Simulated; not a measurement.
# CZn, PBE: a self-consistent calculation at fixed positions

Program: an electronic-structure code (development build), plane waves with its own PAW datasets. The cell is a known structure type with other elements put in, at an estimated volume. It was generated, and needn't be a real material.

## Input

Lengths are in Å, energies in eV and positions fractional. Keys for the starting density, mixing and convergence are left out.

```yaml
crystal:
  lattice:
    - [2.823424, 0.0, 0.0]
    - [0.0, 2.823424, 0.0]
    - [0.0, 0.0, 2.823424]
  atoms:
    - { symbol: C, position: [0.0, 0.0, 0.0] }
    - { symbol: Zn, position: [0.5, 0.5, 0.5] }
kpoints:
  mp_grid: { grid: [6, 6, 6], shift: [0.5, 0.5, 0.5] }
magnetization:
  spin_polarized: false
scf:
  occupations: { method: fermi_dirac }
  lower_state_search: "off"
hamiltonian:
  pseudopotentials: { kind: paw }
  xc: pbe
basis:
  ecutwfc: 420
```

## Result

- Free energy: -3566.1345 eV per cell, -1783.0673 eV per atom (its zero depends on the PAW datasets)
- Energy extrapolated to zero smearing: -3566.1152 eV per cell
- Valence electrons: 16
- k-points at the start of the run: 10
- Spin: not polarised

Electrons near each atom are the smooth valence density's integral over a sphere (radii in Å: C 1.06, Zn 1.40). The spheres may overlap, only waves up to 11 Å⁻¹ are summed, and the values aren't ionic charges.

| Atom | Electrons |
|---|---|
| C 1 | 3.30 |
| Zn 2 | 11.20 |

Long-wave Fourier components of the smooth valence density, as its integral over the cell times exp(-iG·r), in electrons:

| h k l | d, Å | Re | Im |
|---|---|---|---|
| 0 0 1 | 2.823 | -5.99 | 0.00 |
| 0 1 0 | 2.823 | -5.99 | 0.00 |
| 1 0 0 | 2.823 | -5.99 | 0.00 |
| 0 1 1 | 1.996 | 7.46 | 0.00 |
| 0 1 -1 | 1.996 | 7.46 | 0.00 |
| 1 0 1 | 1.996 | 7.46 | 0.00 |
| 1 0 -1 | 1.996 | 7.46 | 0.00 |
| 1 1 0 | 1.996 | 7.46 | 0.00 |
| 1 -1 0 | 1.996 | 7.46 | 0.00 |
| 1 1 1 | 1.630 | -4.78 | 0.00 |
| 1 1 -1 | 1.630 | -4.78 | 0.00 |
| 1 -1 1 | 1.630 | -4.78 | 0.00 |
| 1 -1 -1 | 1.630 | -4.78 | 0.00 |
| 0 0 2 | 1.412 | 4.86 | 0.00 |

This state isn't known to be the ground state.
